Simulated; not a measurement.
# Os6Mg2B8, PBE: a self-consistent calculation at fixed positions

Program: an electronic-structure code (development build), plane waves with its own PAW datasets. The cell is a crystal's, with a point defect. It was generated, and needn't be a real material.

## Input

Lengths are in Å, energies in eV and positions fractional. Keys for the starting density, mixing and convergence are left out.

```yaml
crystal:
  lattice:
    - [2.877226, -0.00715, -0.000803]
    - [1.453169, -5.855605, 0.050583]
    - [0.002691, 0.083904, -9.667923]
  atoms:
    - { symbol: Os, position: [0.506343, 0.002876, 0.995731] }
    - { symbol: Mg, position: [0.494034, 0.00394, 0.499735] }
    - { symbol: B, position: [0.152725, 0.690101, 0.886663] }
    - { symbol: B, position: [0.849822, 0.31628, 0.390272] }
    - { symbol: B, position: [0.850717, 0.320422, 0.112604] }
    - { symbol: B, position: [0.163423, 0.682783, 0.606327] }
    - { symbol: B, position: [0.379044, 0.241831, 0.749683] }
    - { symbol: B, position: [0.622105, 0.762818, 0.245916] }
    - { symbol: Mg, position: [0.015402, 0.971288, 0.751404] }
    - { symbol: Os, position: [0.974114, 0.019529, 0.247168] }
    - { symbol: B, position: [0.650634, 0.683567, 0.748141] }
    - { symbol: B, position: [0.343678, 0.316325, 0.251871] }
    - { symbol: Os, position: [0.203367, 0.596141, 0.387478] }
    - { symbol: Os, position: [0.798571, 0.399605, 0.896135] }
    - { symbol: Os, position: [0.805096, 0.398724, 0.608187] }
    - { symbol: Os, position: [0.200826, 0.603835, 0.107414] }
kpoints:
  mp_grid: { grid: [6, 3, 2], shift: [0.5, 0.5, 0.5] }
magnetization:
  spin_polarized: false
scf:
  occupations: { method: fermi_dirac }
  lower_state_search: "off"
hamiltonian:
  pseudopotentials: { kind: paw }
  xc: pbe
basis:
  ecutwfc: 420
```

## Result

- Free energy: -73399.6847 eV per cell, -4587.4803 eV per atom (its zero depends on the PAW datasets)
- Energy extrapolated to zero smearing: -73399.5756 eV per cell
- Valence electrons: 140
- k-points at the start of the run: 18
- Spin: not polarised

Electrons near each atom are the smooth valence density's integral over a sphere (radii in Å: Os 1.40, Mg 1.40, B 1.15). The spheres may overlap, only waves up to 11 Å⁻¹ are summed, and the values aren't ionic charges.

| Atom | Electrons |
|---|---|
| Os 1 | 14.75 |
| Mg 2 | 9.25 |
| B 3 | 3.15 |
| B 4 | 3.30 |
| B 5 | 3.28 |
| B 6 | 3.16 |
| B 7 | 3.20 |
| B 8 | 3.59 |
| Mg 9 | 10.13 |
| Os 10 | 15.52 |
| B 11 | 3.23 |
| B 12 | 3.41 |
| Os 13 | 15.48 |
| Os 14 | 15.40 |
| Os 15 | 15.44 |
| Os 16 | 15.49 |

Long-wave Fourier components of the smooth valence density, as its integral over the cell times exp(-iG·r), in electrons:

| h k l | d, Å | Re | Im |
|---|---|---|---|
| 0 0 1 | 9.667 | 6.30 | -5.69 |
| 0 1 0 | 5.851 | -4.76 | -0.60 |
| 0 1 -1 | 5.045 | -6.48 | 4.00 |
| 0 1 1 | 4.968 | 15.5 | -2.96 |
| 0 0 2 | 4.833 | 3.39 | 0.34 |
| 0 1 -2 | 3.759 | -6.93 | -1.22 |
| 0 1 2 | 3.695 | -6.30 | -0.84 |
| 0 0 3 | 3.222 | 2.92 | 3.69 |
| 0 2 0 | 2.926 | 33.8 | -0.07 |
| 0 1 -3 | 2.844 | -16.2 | -2.22 |
| 0 2 -1 | 2.814 | 21.6 | 1.82 |
| 0 1 3 | 2.802 | 15.5 | 1.54 |
| 1 1 0 | 2.797 | 10.1 | 1.10 |
| 1 0 0 | 2.791 | 9.94 | 0.61 |

This state isn't known to be the ground state.
